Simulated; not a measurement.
# Sr2Ir4, r2SCAN: a self-consistent calculation at fixed positions

Program: an electronic-structure code (development build), plane waves with its own PAW datasets. The cell is strained, with displaced atoms. It was generated, and needn't be a real material.

## Input

Lengths are in Å, energies in eV and positions fractional. Keys for the starting density, mixing and convergence are left out.

```yaml
crystal:
  lattice:
    - [-0.017294, 3.952589, 3.926366]
    - [3.993349, -0.000757, 3.909829]
    - [3.961272, 3.903974, 0.031321]
  atoms:
    - { symbol: Sr, position: [0.973192, 0.980002, 0.002122] }
    - { symbol: Sr, position: [0.320181, 0.215318, 0.181764] }
    - { symbol: Ir, position: [0.620326, 0.624544, 0.601433] }
    - { symbol: Ir, position: [0.128618, 0.594719, 0.632707] }
    - { symbol: Ir, position: [0.662661, 0.642211, 0.091771] }
    - { symbol: Ir, position: [0.57946, 0.11503, 0.603409] }
kpoints:
  mp_grid: { grid: [4, 4, 4], shift: [0.0, 0.5, 0.5] }
magnetization:
  spin_polarized: false
scf:
  occupations: { method: fermi_dirac }
  lower_state_search: "off"
hamiltonian:
  pseudopotentials: { kind: paw }
  xc: r2scan
basis:
  ecutwfc: 500
```

## Result

- Free energy: -54906.1756 eV per cell, -9151.0293 eV per atom (its zero depends on the PAW datasets)
- Energy extrapolated to zero smearing: -54906.0947 eV per cell
- Valence electrons: 88
- k-points at the start of the run: 32
- Spin: not polarised

Electrons near each atom are the smooth valence density's integral over a sphere (radii in Å: Sr 1.40, Ir 1.40). The spheres may overlap, only waves up to 11 Å⁻¹ are summed, and the values aren't ionic charges.

| Atom | Electrons |
|---|---|
| Sr 1 | 8.19 |
| Sr 2 | 8.22 |
| Ir 3 | 15.95 |
| Ir 4 | 15.93 |
| Ir 5 | 15.99 |
| Ir 6 | 15.96 |

Long-wave Fourier components of the smooth valence density, as its integral over the cell times exp(-iG·r), in electrons:

| h k l | d, Å | Re | Im |
|---|---|---|---|
| 1 0 0 | 4.580 | -15.4 | 12.3 |
| 1 1 1 | 4.553 | -10.1 | -11.8 |
| 0 1 0 | 4.553 | -10.6 | 12.7 |
| 0 0 1 | 4.505 | -9.48 | 12.3 |
| 0 1 1 | 3.986 | 1.15 | -3.07 |
| 1 0 1 | 3.928 | 8.41 | 2.25 |
| 1 1 0 | 3.902 | -10.2 | 2.91 |
| 1 -1 0 | 2.815 | 7.81 | -3.43 |
| 1 2 1 | 2.794 | 8.30 | -2.57 |
| 2 1 1 | 2.785 | 4.74 | 1.06 |
| 1 0 -1 | 2.783 | 7.34 | 1.60 |
| 1 1 2 | 2.780 | 5.99 | 5.86 |
| 0 1 -1 | 2.752 | 8.01 | 4.08 |
| 1 -1 -1 | 2.404 | 18.5 | 10.7 |

This state isn't known to be the ground state.
